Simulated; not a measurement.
# Ir2Se, a composed functional: a self-consistent calculation at fixed positions

Program: an electronic-structure code (development build), plane waves with its own PAW datasets. The cell is a known structure type with other elements put in, then strained and with its atoms displaced. It was generated, and needn't be a real material.

## Input

Lengths are in Å, energies in eV and positions fractional. Keys for the starting density, mixing and convergence are left out.

```yaml
crystal:
  lattice:
    - [-0.000893, 3.397656, 3.397569]
    - [3.39871, -0.001266, 3.397942]
    - [3.398216, 3.397534, -0.000772]
  atoms:
    - { symbol: Ir, position: [0.255371, 0.249475, 0.25126] }
    - { symbol: Ir, position: [0.750494, 0.752014, 0.749422] }
    - { symbol: Se, position: [0.019016, 0.992485, 0.002004] }
kpoints:
  mp_grid: { grid: [5, 5, 5], shift: [0.0, 0.0, 0.0] }
magnetization:
  spin_polarized: false
scf:
  occupations: { method: fermi_dirac }
  lower_state_search: "off"
hamiltonian:
  pseudopotentials: { kind: paw }
  xc: { exchange: r2scan, correlation: pbe }
basis:
  ecutwfc: 500
```

## Result

- Free energy: -29364.5290 eV per cell, -9788.1763 eV per atom (its zero depends on the PAW datasets)
- Energy extrapolated to zero smearing: -29364.4820 eV per cell
- Valence electrons: 50
- k-points at the start of the run: 63
- Spin: not polarised

Electrons near each atom are the smooth valence density's integral over a sphere (radii in Å: Ir 1.40, Se 1.40). The spheres may overlap, only waves up to 11 Å⁻¹ are summed, and the values aren't ionic charges.

| Atom | Electrons |
|---|---|
| Ir 1 | 15.36 |
| Ir 2 | 15.36 |
| Se 3 | 14.71 |

Long-wave Fourier components of the smooth valence density, as its integral over the cell times exp(-iG·r), in electrons:

| h k l | d, Å | Re | Im |
|---|---|---|---|
| 0 1 0 | 3.925 | 12.6 | 0.58 |
| 1 0 0 | 3.924 | 11.9 | -1.45 |
| 0 0 1 | 3.924 | 12.2 | -0.15 |
| 1 1 1 | 3.923 | 12.6 | -1.05 |
| 0 1 1 | 3.399 | -10.5 | 0.56 |
| 1 0 1 | 3.398 | -10.6 | -1.09 |
| 1 1 0 | 3.398 | -10.5 | -0.33 |
| 1 -1 0 | 2.404 | 24.4 | -1.71 |
| 0 1 -1 | 2.403 | 24.5 | 0.50 |
| 1 0 -1 | 2.403 | 24.5 | -1.22 |
| 1 2 1 | 2.403 | 24.5 | -0.80 |
| 1 1 2 | 2.403 | 24.4 | -1.30 |
| 2 1 1 | 2.402 | 24.3 | -2.51 |
| 1 -1 -1 | 2.050 | 7.98 | -1.23 |

This state isn't known to be the ground state.
